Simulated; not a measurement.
# Li2Ti4Cl8, PBEsol: a self-consistent calculation at fixed positions

Program: an electronic-structure code (development build), plane waves with its own PAW datasets. The cell is a known structure type with other elements put in, at an estimated volume. It was generated, and needn't be a real material.

## Input

Lengths are in Å, energies in eV and positions fractional. Keys for the starting density, mixing and convergence are left out.

```yaml
crystal:
  lattice:
    - [0.0, 5.29833996, 5.29833996]
    - [5.29833996, 0.0, 5.29833996]
    - [5.29833996, 5.29833996, 0.0]
  atoms:
    - { symbol: Li, position: [0.125, 0.125, 0.125], spin: 0.0 }
    - { symbol: Li, position: [0.875, 0.875, 0.875], spin: 0.0 }
    - { symbol: Ti, position: [0.5, 0.5, 0.5], spin: 1.0 }
    - { symbol: Ti, position: [0.0, 0.5, 0.5], spin: -1.0 }
    - { symbol: Ti, position: [0.5, 0.5, 0.0], spin: 1.0 }
    - { symbol: Ti, position: [0.5, 0.0, 0.5], spin: -1.0 }
    - { symbol: Cl, position: [0.2644, 0.2644, 0.2644], spin: 0.0 }
    - { symbol: Cl, position: [0.2932, 0.7356, 0.7356], spin: 0.0 }
    - { symbol: Cl, position: [0.2644, 0.2644, 0.7068], spin: 0.0 }
    - { symbol: Cl, position: [0.7356, 0.2932, 0.7356], spin: 0.0 }
    - { symbol: Cl, position: [0.7068, 0.2644, 0.2644], spin: 0.0 }
    - { symbol: Cl, position: [0.7356, 0.7356, 0.7356], spin: 0.0 }
    - { symbol: Cl, position: [0.2644, 0.7068, 0.2644], spin: 0.0 }
    - { symbol: Cl, position: [0.7356, 0.7356, 0.2932], spin: 0.0 }
kpoints:
  mp_grid: { grid: [3, 3, 3], shift: [0.0, 0.0, 0.0] }
magnetization:
  spin_polarized: true
scf:
  occupations: { method: fermi_dirac }
hamiltonian:
  pseudopotentials: { kind: paw }
  xc: pbesol
total_charge: 1
basis:
  ecutwfc: 420
```

## Result

- Free energy: -18812.5689 eV per cell, -1343.7549 eV per atom (its zero depends on the PAW datasets)
- Energy extrapolated to zero smearing: -18812.3996 eV per cell
- Valence electrons: 109
- k-points at the start of the run: 8
- Spin: collinear
- Total spin moment of the cell: about 0.0 μB

Electrons near each atom are the smooth valence density's integral over a sphere (radii in Å: Li 1.40, Ti 1.40, Cl 1.28). The spheres may overlap, only waves up to 11 Å⁻¹ are summed, and the values aren't ionic charges. The spin moments are the program's own, from other spheres that don't overlap.

| Atom | Electrons | Spin moment, μB |
|---|---|---|
| Li 1 | 2.47 | 0.00 |
| Li 2 | 2.47 | 0.00 |
| Ti 3 | 10.89 | 1.42 |
| Ti 4 | 10.89 | -1.42 |
| Ti 5 | 10.89 | 1.42 |
| Ti 6 | 10.89 | -1.42 |
| Cl 7 | 6.28 | 0.00 |
| Cl 8 | 6.28 | 0.00 |
| Cl 9 | 6.28 | 0.00 |
| Cl 10 | 6.28 | 0.00 |
| Cl 11 | 6.28 | 0.00 |
| Cl 12 | 6.28 | 0.00 |
| Cl 13 | 6.28 | 0.00 |
| Cl 14 | 6.28 | 0.00 |

Long-wave Fourier components of the smooth valence density, as its integral over the cell times exp(-iG·r), in electrons:

| h k l | d, Å | Re | Im |
|---|---|---|---|
| 0 1 0 | 6.118 | -23.7 | 0.00 |
| 1 0 0 | 6.118 | -23.7 | 0.00 |
| 1 1 1 | 6.118 | 23.7 | 0.00 |
| 0 0 1 | 6.118 | -23.7 | 0.00 |
| 0 1 -1 | 3.747 | 5.12 | 0.00 |
| 1 0 -1 | 3.747 | 5.12 | 0.00 |
| 1 1 2 | 3.747 | -5.12 | 0.00 |
| 1 2 1 | 3.747 | -5.12 | 0.00 |
| 1 -1 0 | 3.747 | 5.12 | 0.00 |
| 2 1 1 | 3.747 | -5.12 | 0.00 |
| 0 2 1 | 3.195 | -16.6 | 0.00 |
| 1 2 0 | 3.195 | -16.6 | 0.00 |
| 1 2 2 | 3.195 | -16.6 | 0.00 |
| 1 -1 1 | 3.195 | 16.6 | 0.00 |

This state isn't known to be the ground state.
